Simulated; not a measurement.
# O2Bi2F2Ca2, r2SCAN: a self-consistent calculation at fixed positions

Program: an electronic-structure code (development build), plane waves with its own PAW datasets. The cell is strained, with displaced atoms. It was generated, and needn't be a real material.

## Input

Lengths are in Å, energies in eV and positions fractional. Keys for the starting density, mixing and convergence are left out.

```yaml
crystal:
  lattice:
    - [2.657957, 2.67709, -0.029735]
    - [2.657905, -2.677037, 0.006686]
    - [0.058439, 0.092344, -13.358477]
  atoms:
    - { symbol: O, position: [0.266691, 0.232366, 0.996477] }
    - { symbol: O, position: [0.755302, 0.744566, 0.010539] }
    - { symbol: Bi, position: [0.257537, 0.750761, 0.897776] }
    - { symbol: Bi, position: [0.696321, 0.241886, 0.089066] }
    - { symbol: F, position: [0.235783, 0.268791, 0.519061] }
    - { symbol: F, position: [0.724976, 0.730725, 0.497583] }
    - { symbol: Ca, position: [0.229006, 0.763497, 0.600279] }
    - { symbol: Ca, position: [0.768702, 0.227434, 0.395021] }
kpoints:
  mp_grid: { grid: [5, 5, 2], shift: [0.5, 0.0, 0.0] }
magnetization:
  spin_polarized: false
scf:
  occupations: { method: fermi_dirac }
  lower_state_search: "off"
hamiltonian:
  pseudopotentials: { kind: paw }
  xc: r2scan
total_charge: -2
basis:
  ecutwfc: 500
```

## Result

- Free energy: -31209.2189 eV per cell, -3901.1524 eV per atom (its zero depends on the PAW datasets)
- Energy extrapolated to zero smearing: -31209.1433 eV per cell
- Valence electrons: 78
- k-points at the start of the run: 26
- Spin: not polarised

Electrons near each atom are the smooth valence density's integral over a sphere (radii in Å: O 0.95, Bi 1.40, F 0.96, Ca 1.40). The spheres may overlap, only waves up to 11 Å⁻¹ are summed, and the values aren't ionic charges.

| Atom | Electrons |
|---|---|
| O 1 | 5.79 |
| O 2 | 5.77 |
| Bi 3 | 12.81 |
| Bi 4 | 13.03 |
| F 5 | 6.81 |
| F 6 | 6.80 |
| Ca 7 | 8.62 |
| Ca 8 | 8.49 |

Long-wave Fourier components of the smooth valence density, as its integral over the cell times exp(-iG·r), in electrons:

| h k l | d, Å | Re | Im |
|---|---|---|---|
| 0 0 1 | 13.357 | 6.51 | 1.23 |
| 0 0 2 | 6.679 | 38.1 | -0.86 |
| 0 0 3 | 4.452 | -1.52 | 0.81 |
| 0 1 0 | 3.772 | 0.95 | 0.17 |
| 1 0 0 | 3.772 | -2.79 | -0.60 |
| 1 0 1 | 3.645 | 14.8 | 1.68 |
| 0 1 -1 | 3.634 | 18.0 | -0.12 |
| 0 1 1 | 3.627 | -15.8 | -1.15 |
| 1 0 -1 | 3.615 | -23.0 | -1.21 |
| 0 0 4 | 3.339 | -2.74 | -5.91 |
| 1 0 2 | 3.307 | 1.97 | 2.80 |
| 0 1 -2 | 3.289 | 4.96 | -0.96 |
| 0 1 2 | 3.280 | -5.81 | -0.64 |
| 1 0 -2 | 3.262 | -5.08 | -0.99 |

This state isn't known to be the ground state.
